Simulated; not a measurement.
# Ho2Cs2Se6Zn2, r2SCAN: a self-consistent calculation at fixed positions

Program: an electronic-structure code (development build), plane waves with its own PAW datasets. The cell is disordered. It was generated, and needn't be a real material.

## Input

Lengths are in Å, energies in eV and positions fractional. Keys for the starting density, mixing and convergence are left out.

```yaml
crystal:
  lattice:
    - [9.119298, -0.428902, 1.804487]
    - [0.191293, 5.264101, -0.845301]
    - [-0.316697, -0.083745, 7.832758]
  atoms:
    - { symbol: Ho, position: [0.738218, 0.588784, 0.512684] }
    - { symbol: Ho, position: [0.246496, 0.867138, 0.851268] }
    - { symbol: Cs, position: [0.405887, 0.82861, 0.359209] }
    - { symbol: Cs, position: [0.932183, 0.347188, 0.051645] }
    - { symbol: Se, position: [0.059917, 0.909006, 0.265461] }
    - { symbol: Se, position: [0.679254, 0.846385, 0.01517] }
    - { symbol: Se, position: [0.412246, 0.397427, 0.901903] }
    - { symbol: Se, position: [0.92525, 0.782257, 0.79168] }
    - { symbol: Se, position: [0.607254, 0.121061, 0.670738] }
    - { symbol: Se, position: [0.253821, 0.270156, 0.186594] }
    - { symbol: Zn, position: [0.929478, 0.122508, 0.582098] }
    - { symbol: Zn, position: [0.111152, 0.514855, 0.545718] }
kpoints:
  mp_grid: { grid: [2, 4, 3], shift: [0.5, 0.5, 0.0] }
magnetization:
  spin_polarized: false
scf:
  occupations: { method: fermi_dirac, width: 0.0275 }
  lower_state_search: standard
hamiltonian:
  pseudopotentials: { kind: paw }
  xc: r2scan
basis:
  ecutwfc: 500
```

## Result

- Free energy: -73553.8905 eV per cell, -6129.4909 eV per atom (its zero depends on the PAW datasets)
- Energy extrapolated to zero smearing: -73553.8030 eV per cell
- Valence electrons: 180
- k-points at the start of the run: 12
- Spin: not polarised

Electrons near each atom are the smooth valence density's integral over a sphere (radii in Å: Ho 1.40, Cs 1.40, Se 1.40, Zn 1.40). The spheres may overlap, only waves up to 11 Å⁻¹ are summed, and the values aren't ionic charges.

| Atom | Electrons |
|---|---|
| Ho 1 | 18.78 |
| Ho 2 | 18.79 |
| Cs 3 | 6.71 |
| Cs 4 | 6.73 |
| Se 5 | 14.96 |
| Se 6 | 14.84 |
| Se 7 | 14.92 |
| Se 8 | 15.04 |
| Se 9 | 14.96 |
| Se 10 | 14.96 |
| Zn 11 | 11.08 |
| Zn 12 | 11.03 |

Long-wave Fourier components of the smooth valence density, as its integral over the cell times exp(-iG·r), in electrons:

| h k l | d, Å | Re | Im |
|---|---|---|---|
| 1 0 0 | 9.193 | 14.6 | -2.22 |
| 0 0 1 | 7.638 | 2.50 | 23.7 |
| 1 0 1 | 6.362 | -31.1 | -29.9 |
| 1 0 -1 | 5.484 | 1.22 | -14.4 |
| 0 1 0 | 5.256 | 13.2 | 17.1 |
| 0 1 -1 | 4.711 | 21.9 | 0.93 |
| 2 0 0 | 4.596 | -14.9 | -5.70 |
| 1 -1 0 | 4.593 | 19.5 | -15.2 |
| 1 1 0 | 4.534 | -6.92 | 13.3 |
| 1 -1 1 | 4.386 | 26.9 | -17.3 |
| 2 0 1 | 4.228 | -17.9 | 17.7 |
| 0 1 1 | 4.029 | 3.67 | 5.28 |
| 1 1 -1 | 4.023 | 18.4 | 1.88 |
| 0 0 2 | 3.819 | 4.23 | -0.88 |

This state isn't known to be the ground state.
